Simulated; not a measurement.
# LaSi2Co2, a composed functional: a self-consistent calculation at fixed positions

Program: an electronic-structure code (development build), plane waves with its own PAW datasets. The cell matches entry 1521864 of the Crystallography Open Database, at 1.031 times its volume per atom.

## Input

Lengths are in Å, energies in eV and positions fractional. Keys for the starting density, mixing and convergence are left out.

```yaml
crystal:
  lattice:
    - [0.0, 4.059478, 0.0]
    - [4.059478, 0.0, 0.0]
    - [2.029739, 2.029739, -5.092028]
  atoms:
    - { symbol: La, position: [0.0, 0.0, 0.0] }
    - { symbol: Si, position: [0.38, 0.38, 0.24] }
    - { symbol: Si, position: [0.62, 0.62, 0.76] }
    - { symbol: Co, position: [0.75, 0.25, 0.5] }
    - { symbol: Co, position: [0.25, 0.75, 0.5] }
kpoints:
  mp_grid: { grid: [5, 5, 4], shift: [0.5, 0.5, 0.5] }
magnetization:
  spin_polarized: false
scf:
  occupations: { method: fermi_dirac }
  lower_state_search: "off"
hamiltonian:
  pseudopotentials: { kind: paw }
  xc: { exchange: r2scan, correlation: pbe }
basis:
  ecutwfc: 500
```

## Result

- Free energy: -17806.6802 eV per cell, -3561.3360 eV per atom (its zero depends on the PAW datasets)
- Energy extrapolated to zero smearing: -17806.6315 eV per cell
- Valence electrons: 53
- k-points at the start of the run: 30
- Spin: not polarised

Electrons near each atom are the smooth valence density's integral over a sphere (radii in Å: La 1.40, Si 1.40, Co 1.39). The spheres may overlap, only waves up to 11 Å⁻¹ are summed, and the values aren't ionic charges.

| Atom | Electrons |
|---|---|
| La 1 | 8.28 |
| Si 2 | 3.64 |
| Si 3 | 3.64 |
| Co 4 | 16.70 |
| Co 5 | 16.70 |

Long-wave Fourier components of the smooth valence density, as its integral over the cell times exp(-iG·r), in electrons:

| h k l | d, Å | Re | Im |
|---|---|---|---|
| 0 0 1 | 5.092 | -22.7 | 0.00 |
| 0 1 0 | 3.771 | 2.93 | 0.00 |
| 0 1 1 | 3.771 | 2.93 | 0.00 |
| 1 0 0 | 3.771 | 2.93 | 0.00 |
| 1 0 1 | 3.771 | 2.93 | 0.00 |
| 1 1 1 | 2.870 | -19.2 | 0.00 |
| 1 -1 0 | 2.870 | -19.2 | 0.00 |
| 0 1 2 | 2.604 | 3.84 | 0.00 |
| 0 1 -1 | 2.604 | 3.84 | 0.00 |
| 1 0 2 | 2.604 | 3.84 | 0.00 |
| 1 0 -1 | 2.604 | 3.84 | 0.00 |
| 0 0 2 | 2.546 | 24.4 | 0.00 |
| 1 1 0 | 2.501 | 25.4 | 0.00 |
| 1 1 2 | 2.501 | 25.4 | 0.00 |

This state isn't known to be the ground state.
